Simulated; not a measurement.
# Tl4Sr2Sn, r2SCAN: a self-consistent calculation at fixed positions

Program: an electronic-structure code (development build), plane waves with its own PAW datasets. The cell is a crystal's, with a point defect. It was generated, and needn't be a real material.

## Input

Lengths are in Å, energies in eV and positions fractional. Keys for the starting density, mixing and convergence are left out.

```yaml
crystal:
  lattice:
    - [2.516663, 4.48094, -0.099997]
    - [-2.5773, 4.515948, -0.026294]
    - [-0.119357, -0.11808, 8.477461]
  atoms:
    - { symbol: Tl, position: [0.323149, 0.327032, 0.463929] }
    - { symbol: Tl, position: [0.650866, 0.689319, 0.936349] }
    - { symbol: Tl, position: [0.327067, 0.33498, 0.034757] }
    - { symbol: Tl, position: [0.657016, 0.70808, 0.543376] }
    - { symbol: Sr, position: [0.026579, 0.960052, 0.23472] }
    - { symbol: Sr, position: [0.005146, 0.988048, 0.729718] }
    - { symbol: Sn, position: [0.607372, 0.602871, 0.253549] }
kpoints:
  mp_grid: { grid: [4, 4, 2], shift: [0.0, 0.0, 0.0] }
magnetization:
  spin_polarized: false
scf:
  occupations: { method: fermi_dirac }
  lower_state_search: "off"
hamiltonian:
  pseudopotentials: { kind: paw }
  xc: r2scan
basis:
  ecutwfc: 500
```

## Result

- Free energy: -58982.0872 eV per cell, -8426.0125 eV per atom (its zero depends on the PAW datasets)
- Energy extrapolated to zero smearing: -58982.0266 eV per cell
- Valence electrons: 86
- k-points at the start of the run: 20
- Spin: not polarised

Electrons near each atom are the smooth valence density's integral over a sphere (radii in Å: Tl 1.40, Sr 1.40, Sn 1.40). The spheres may overlap, only waves up to 11 Å⁻¹ are summed, and the values aren't ionic charges.

| Atom | Electrons |
|---|---|
| Tl 1 | 11.40 |
| Tl 2 | 11.44 |
| Tl 3 | 11.38 |
| Tl 4 | 11.56 |
| Sr 5 | 8.27 |
| Sr 6 | 8.01 |
| Sn 7 | 12.65 |

Long-wave Fourier components of the smooth valence density, as its integral over the cell times exp(-iG·r), in electrons:

| h k l | d, Å | Re | Im |
|---|---|---|---|
| 0 0 1 | 8.472 | -1.03 | -10.4 |
| 1 1 0 | 4.497 | -6.29 | -8.91 |
| 0 1 0 | 4.458 | -10.9 | 10.0 |
| 1 0 0 | 4.404 | -14.7 | 4.04 |
| 0 0 2 | 4.236 | 8.23 | -0.39 |
| 1 1 -1 | 4.019 | 3.10 | 3.98 |
| 1 0 -1 | 3.971 | 2.62 | -6.89 |
| 0 1 1 | 3.964 | -3.14 | 7.57 |
| 0 1 -1 | 3.927 | 0.70 | -8.56 |
| 1 1 1 | 3.926 | 0.04 | -3.71 |
| 1 0 1 | 3.847 | -3.09 | 5.54 |
| 1 1 -2 | 3.128 | -27.7 | 12.2 |
| 1 0 -2 | 3.114 | -13.5 | -3.37 |
| 0 1 2 | 3.088 | -13.1 | -10.5 |

This state isn't known to be the ground state.
